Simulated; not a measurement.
# Ga2Sr2Cu4Li4Cl4, a composed functional: a self-consistent calculation at fixed positions

Program: an electronic-structure code (development build), plane waves with its own PAW datasets. The cell is a stack of two films. It was generated, and needn't be a real material.

## Input

Lengths are in Å, energies in eV and positions fractional. Keys for the starting density, mixing and convergence are left out.

```yaml
crystal:
  lattice:
    - [4.111208, 0.022392, -0.07659]
    - [2.074994, 3.496843, -0.045556]
    - [-0.442939, -0.048488, 23.958105]
  atoms:
    - { symbol: Ga, position: [0.782436, 0.696986, 0.182506] }
    - { symbol: Ga, position: [0.449767, 0.35119, 0.44749] }
    - { symbol: Sr, position: [0.443064, 0.406062, 0.058214] }
    - { symbol: Sr, position: [0.128313, 0.039954, 0.312242] }
    - { symbol: Cu, position: [0.415812, 0.371284, 0.205907] }
    - { symbol: Cu, position: [0.093378, 0.064262, 0.466451] }
    - { symbol: Cu, position: [0.111284, 0.045037, 0.167964] }
    - { symbol: Cu, position: [0.748215, 0.716433, 0.429289] }
    - { symbol: Li, position: [0.888624, 0.542785, 0.556429] }
    - { symbol: Li, position: [0.255202, 0.849666, 0.667319] }
    - { symbol: Li, position: [0.567035, 0.23471, 0.784885] }
    - { symbol: Li, position: [0.912556, 0.527902, 0.892627] }
    - { symbol: Cl, position: [0.55266, 0.232847, 0.609417] }
    - { symbol: Cl, position: [0.909329, 0.556511, 0.721432] }
    - { symbol: Cl, position: [0.203791, 0.876096, 0.835968] }
    - { symbol: Cl, position: [0.533479, 0.248876, 0.954636] }
kpoints:
  mp_grid: { grid: [5, 5, 1], shift: [0.0, 0.0, 0.0] }
magnetization:
  spin_polarized: false
scf:
  occupations: { method: fermi_dirac, width: 0.0465 }
  lower_state_search: "off"
hamiltonian:
  pseudopotentials: { kind: paw }
  xc: { exchange: rpbe, correlation: pbe }
basis:
  ecutwfc: 420
```

## Result

- Free energy: -46368.7756 eV per cell, -2898.0485 eV per atom (its zero depends on the PAW datasets)
- Energy extrapolated to zero smearing: -46368.7448 eV per cell
- Valence electrons: 162
- k-points at the start of the run: 13
- Spin: not polarised

Electrons near each atom are the smooth valence density's integral over a sphere (radii in Å: Ga 1.40, Sr 1.40, Cu 1.40, Li 1.40, Cl 1.28). The spheres may overlap, only waves up to 11 Å⁻¹ are summed, and the values aren't ionic charges.

| Atom | Electrons |
|---|---|
| Ga 1 | 12.34 |
| Ga 2 | 12.34 |
| Sr 3 | 8.08 |
| Sr 4 | 7.97 |
| Cu 5 | 18.73 |
| Cu 6 | 18.73 |
| Cu 7 | 18.76 |
| Cu 8 | 18.73 |
| Li 9 | 2.41 |
| Li 10 | 2.46 |
| Li 11 | 2.44 |
| Li 12 | 2.39 |
| Cl 13 | 6.25 |
| Cl 14 | 6.25 |
| Cl 15 | 6.26 |
| Cl 16 | 6.29 |

Long-wave Fourier components of the smooth valence density, as its integral over the cell times exp(-iG·r), in electrons:

| h k l | d, Å | Re | Im |
|---|---|---|---|
| 0 0 1 | 23.946 | -20.2 | -47.9 |
| 0 0 2 | 11.973 | 1.56 | -4.86 |
| 0 0 3 | 7.982 | -54.5 | -18.9 |
| 0 0 4 | 5.986 | 6.73 | 70.2 |
| 0 0 5 | 4.789 | 32.7 | -23.3 |
| 0 0 6 | 3.991 | 11.5 | 11.7 |
| 1 1 0 | 3.557 | 4.78 | -1.83 |
| 1 1 -1 | 3.536 | 11.2 | 13.1 |
| 1 0 0 | 3.523 | 0.43 | -8.57 |
| 1 1 1 | 3.501 | 5.01 | 9.48 |
| 1 0 -1 | 3.501 | -0.28 | -8.32 |
| 0 1 0 | 3.486 | 3.94 | -13.0 |
| 1 0 1 | 3.471 | -16.0 | -8.06 |
| 0 1 -1 | 3.451 | -1.10 | -0.55 |

This state isn't known to be the ground state.
